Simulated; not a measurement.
# Al, PBE: a self-consistent calculation at fixed positions

Program: an electronic-structure code (development build), plane waves with its own PAW datasets. The cell matches entry 9017775 of the Crystallography Open Database, at 1.019 times its volume per atom.

## Input

Lengths are in Å, energies in eV and positions fractional. Keys for the starting density, mixing and convergence are left out.

```yaml
crystal:
  lattice:
    - [-1.441909, 1.441909, 1.441909]
    - [1.441909, -1.441909, 1.441909]
    - [1.441909, 1.441909, -1.441909]
  atoms:
    - { symbol: Al, position: [0.0, 0.0, 0.0] }
kpoints:
  mp_grid: { grid: [9, 9, 9], shift: [0.0, 0.0, 0.0] }
magnetization:
  spin_polarized: false
scf:
  occupations: { method: fermi_dirac }
  lower_state_search: "off"
hamiltonian:
  pseudopotentials: { kind: paw }
  xc: pbe
basis:
  ecutwfc: 420
```

## Result

- Free energy: -536.8450 eV per cell, -536.8450 eV per atom (its zero depends on the PAW datasets)
- Energy extrapolated to zero smearing: -536.8382 eV per cell
- Valence electrons: 3
- k-points at the start of the run: 35
- Spin: not polarised

Electrons near each atom are the smooth valence density's integral over a sphere (radii in Å: Al 1.40). The spheres may overlap, only waves up to 11 Å⁻¹ are summed, and the values aren't ionic charges.

| Atom | Electrons |
|---|---|
| Al 1 | 2.86 |

Long-wave Fourier components of the smooth valence density, as its integral over the cell times exp(-iG·r), in electrons:

| h k l | d, Å | Re | Im |
|---|---|---|---|
| 0 0 1 | 2.039 | -0.13 | 0.00 |
| 0 1 0 | 2.039 | -0.13 | 0.00 |
| 0 1 -1 | 2.039 | -0.13 | 0.00 |
| 1 0 0 | 2.039 | -0.13 | 0.00 |
| 1 0 -1 | 2.039 | -0.13 | 0.00 |
| 1 -1 0 | 2.039 | -0.13 | 0.00 |
| 1 1 -1 | 1.442 | -0.11 | 0.00 |
| 1 -1 1 | 1.442 | -0.11 | 0.00 |
| 1 -1 -1 | 1.442 | -0.11 | 0.00 |
| 0 1 1 | 1.177 | -0.03 | 0.00 |
| 0 1 -2 | 1.177 | -0.03 | 0.00 |
| 0 2 -1 | 1.177 | -0.03 | 0.00 |
| 1 0 1 | 1.177 | -0.03 | 0.00 |
| 1 0 -2 | 1.177 | -0.03 | 0.00 |

This state isn't known to be the ground state.
